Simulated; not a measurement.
# Co2Sc4, PBE: a self-consistent calculation at fixed positions

Program: an electronic-structure code (development build), plane waves with its own PAW datasets. The cell is strained, with displaced atoms. It was generated, and needn't be a real material.

## Input

Lengths are in Å, energies in eV and positions fractional. Keys for the starting density, mixing and convergence are left out.

```yaml
crystal:
  lattice:
    - [-3.142871, 3.065338, 2.816167]
    - [3.1258, -3.108858, 2.846188]
    - [3.18277, 3.148756, -2.865566]
  atoms:
    - { symbol: Co, position: [0.271695, 0.260033, 0.989315] }
    - { symbol: Co, position: [0.77026, 0.762756, 0.989806] }
    - { symbol: Sc, position: [0.65724, 0.121405, 0.807171] }
    - { symbol: Sc, position: [0.232239, 0.362305, 0.515035] }
    - { symbol: Sc, position: [0.373189, 0.844457, 0.178087] }
    - { symbol: Sc, position: [0.856678, 0.671603, 0.496731] }
kpoints:
  mp_grid: { grid: [4, 4, 4], shift: [0.0, 0.0, 0.0] }
magnetization:
  spin_polarized: false
scf:
  occupations: { method: fermi_dirac }
  lower_state_search: "off"
hamiltonian:
  pseudopotentials: { kind: paw }
  xc: pbe
basis:
  ecutwfc: 420
```

## Result

- Free energy: -18796.7181 eV per cell, -3132.7863 eV per atom (its zero depends on the PAW datasets)
- Energy extrapolated to zero smearing: -18796.6002 eV per cell
- Valence electrons: 78
- k-points at the start of the run: 36
- Spin: not polarised

Electrons near each atom are the smooth valence density's integral over a sphere (radii in Å: Co 1.39, Sc 1.40). The spheres may overlap, only waves up to 11 Å⁻¹ are summed, and the values aren't ionic charges.

| Atom | Electrons |
|---|---|
| Co 1 | 16.64 |
| Co 2 | 16.69 |
| Sc 3 | 9.66 |
| Sc 4 | 9.65 |
| Sc 5 | 9.63 |
| Sc 6 | 9.60 |

Long-wave Fourier components of the smooth valence density, as its integral over the cell times exp(-iG·r), in electrons:

| h k l | d, Å | Re | Im |
|---|---|---|---|
| 0 0 1 | 4.455 | 19.5 | 2.88 |
| 1 -1 0 | 4.399 | 22.2 | 0.03 |
| 1 0 -1 | 4.226 | 0.52 | 0.66 |
| 0 1 -1 | 4.218 | 1.30 | -1.06 |
| 0 1 0 | 4.201 | 1.55 | 2.07 |
| 1 0 0 | 4.153 | -4.31 | -0.71 |
| 1 -1 -1 | 3.154 | 14.4 | -1.14 |
| 1 -1 1 | 3.107 | 12.8 | 2.62 |
| 1 1 -1 | 2.831 | -0.77 | 2.06 |
| 1 0 -2 | 2.542 | 15.6 | -3.06 |
| 0 1 -2 | 2.527 | -15.5 | 0.00 |
| 0 1 1 | 2.517 | 16.8 | 0.61 |
| 1 -2 0 | 2.510 | -16.9 | 2.87 |
| 2 -1 -1 | 2.507 | -15.0 | 6.14 |

This state isn't known to be the ground state.
